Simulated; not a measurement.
# Tm2As4Cu2, PBE: a self-consistent calculation at fixed positions

Program: an electronic-structure code (development build), plane waves with its own PAW datasets. The cell matches entry 8100828 of the Crystallography Open Database, at 1.037 times its volume per atom.

## Input

Lengths are in Å, energies in eV and positions fractional. Keys for the starting density, mixing and convergence are left out.

```yaml
crystal:
  lattice:
    - [3.901352, 0.0, 0.0]
    - [0.0, 3.901352, 0.0]
    - [0.0, 0.0, 9.898137]
  atoms:
    - { symbol: Tm, position: [0.25, 0.25, 0.23632] }
    - { symbol: Tm, position: [0.75, 0.75, 0.76368] }
    - { symbol: As, position: [0.75, 0.25, 0.0] }
    - { symbol: As, position: [0.25, 0.75, 0.0] }
    - { symbol: As, position: [0.75, 0.75, 0.33565] }
    - { symbol: As, position: [0.25, 0.25, 0.66435] }
    - { symbol: Cu, position: [0.75, 0.25, 0.5] }
    - { symbol: Cu, position: [0.25, 0.75, 0.5] }
kpoints:
  mp_grid: { grid: [5, 5, 2], shift: [0.0, 0.0, 0.5] }
magnetization:
  spin_polarized: false
scf:
  occupations: { method: fermi_dirac }
  lower_state_search: "off"
hamiltonian:
  pseudopotentials: { kind: paw }
  xc: pbe
basis:
  ecutwfc: 420
```

## Result

- Free energy: -58503.3136 eV per cell, -7312.9142 eV per atom (its zero depends on the PAW datasets)
- Energy extrapolated to zero smearing: -58502.9471 eV per cell
- Valence electrons: 144
- k-points at the start of the run: 6
- Spin: not polarised

Electrons near each atom are the smooth valence density's integral over a sphere (radii in Å: Tm 1.40, As 1.40, Cu 1.40). The spheres may overlap, only waves up to 11 Å⁻¹ are summed, and the values aren't ionic charges.

| Atom | Electrons |
|---|---|
| Tm 1 | 20.90 |
| Tm 2 | 20.90 |
| As 3 | 14.00 |
| As 4 | 14.00 |
| As 5 | 14.24 |
| As 6 | 14.24 |
| Cu 7 | 18.61 |
| Cu 8 | 18.61 |

Long-wave Fourier components of the smooth valence density, as its integral over the cell times exp(-iG·r), in electrons:

| h k l | d, Å | Re | Im |
|---|---|---|---|
| 0 0 1 | 9.898 | -19.2 | 0.00 |
| 0 0 2 | 4.949 | 8.93 | 0.00 |
| 0 1 1 | 3.630 | -15.3 | 0.00 |
| 0 1 -1 | 3.630 | 15.3 | 0.00 |
| 1 0 1 | 3.630 | -15.3 | 0.00 |
| 1 0 -1 | 3.630 | 15.3 | 0.00 |
| 0 0 3 | 3.299 | 3.71 | 0.00 |
| 0 1 2 | 3.064 | -23.4 | 0.00 |
| 0 1 -2 | 3.064 | 23.4 | 0.00 |
| 1 0 2 | 3.064 | -23.4 | 0.00 |
| 1 0 -2 | 3.064 | 23.4 | 0.00 |
| 1 1 0 | 2.759 | -1.92 | 0.00 |
| 1 -1 0 | 2.759 | 1.92 | 0.00 |
| 1 1 1 | 2.657 | -2.02 | 0.00 |

This state isn't known to be the ground state.
